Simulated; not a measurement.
# Mn2Ni4Ge2, r2SCAN: a self-consistent calculation at fixed positions

Program: an electronic-structure code (development build), plane waves with its own PAW datasets. The cell is a slab in vacuum. It was generated, and needn't be a real material.

## Input

Lengths are in Å, energies in eV and positions fractional. Keys for the starting density, mixing and convergence are left out.

```yaml
crystal:
  lattice:
    - [3.784371, 0.0, 0.0]
    - [1.860936, -3.426601, 0.0]
    - [0.0, 0.0, 22.42600697]
  atoms:
    - { symbol: Mn, position: [0.234217, 0.326252, 0.47752161] }
    - { symbol: Mn, position: [0.493164, 0.707938, 0.62097577] }
    - { symbol: Ni, position: [0.291043, 0.309304, 0.37902423] }
    - { symbol: Ni, position: [0.552674, 0.653768, 0.52039037] }
    - { symbol: Ni, position: [0.911394, 0.97791, 0.44781772] }
    - { symbol: Ni, position: [0.195541, 0.325344, 0.58699367] }
    - { symbol: Ge, position: [0.601853, 0.63426, 0.41090351] }
    - { symbol: Ge, position: [0.845466, 0.028877, 0.55316928] }
kpoints:
  mp_grid: { grid: [5, 5, 1], shift: [0.5, 0.5, 0.0] }
magnetization:
  spin_polarized: false
scf:
  occupations: { method: fermi_dirac }
  lower_state_search: "off"
hamiltonian:
  pseudopotentials: { kind: paw }
  xc: r2scan
efield:
  axis: 3
  dipole_correction: true
basis:
  ecutwfc: 500
```

## Result

- Free energy: -39788.9234 eV per cell, -4973.6154 eV per atom (its zero depends on the PAW datasets)
- Energy extrapolated to zero smearing: -39788.6657 eV per cell
- Valence electrons: 130
- k-points at the start of the run: 13
- Spin: not polarised

Electrons near each atom are the smooth valence density's integral over a sphere (radii in Å: Mn 1.40, Ni 1.38, Ge 1.40). The spheres may overlap, only waves up to 11 Å⁻¹ are summed, and the values aren't ionic charges.

| Atom | Electrons |
|---|---|
| Mn 1 | 15.24 |
| Mn 2 | 14.55 |
| Ni 3 | 17.83 |
| Ni 4 | 18.45 |
| Ni 5 | 18.32 |
| Ni 6 | 18.26 |
| Ge 7 | 13.53 |
| Ge 8 | 13.67 |

Long-wave Fourier components of the smooth valence density, as the integral over the cell of the density times exp(-iG·r), in electrons:

| h k l | d, Å | Re | Im |
|---|---|---|---|
| 0 0 1 | 22.426 | -113 | -1.16 |
| 0 0 2 | 11.213 | 71.2 | 1.55 |
| 0 0 3 | 7.475 | -22.3 | -0.86 |
| 0 0 4 | 5.606 | -14.1 | -0.46 |
| 0 0 5 | 4.485 | 27.9 | 1.41 |
| 0 0 6 | 3.738 | -21.4 | -1.09 |
| 0 1 0 | 3.427 | -10.5 | -5.75 |
| 0 1 1 | 3.387 | 0.10 | 4.56 |
| 0 1 -1 | 3.387 | 14.8 | 4.03 |
| 1 0 0 | 3.326 | -12.5 | -12.0 |
| 1 1 0 | 3.300 | -9.67 | -3.58 |
| 1 0 1 | 3.290 | 7.49 | 5.76 |
| 1 0 -1 | 3.290 | 10.1 | 9.84 |
| 0 1 2 | 3.277 | 8.84 | -0.18 |

This state isn't known to be the ground state. Spin polarisation was switched off, and a magnetic state may lie much lower.
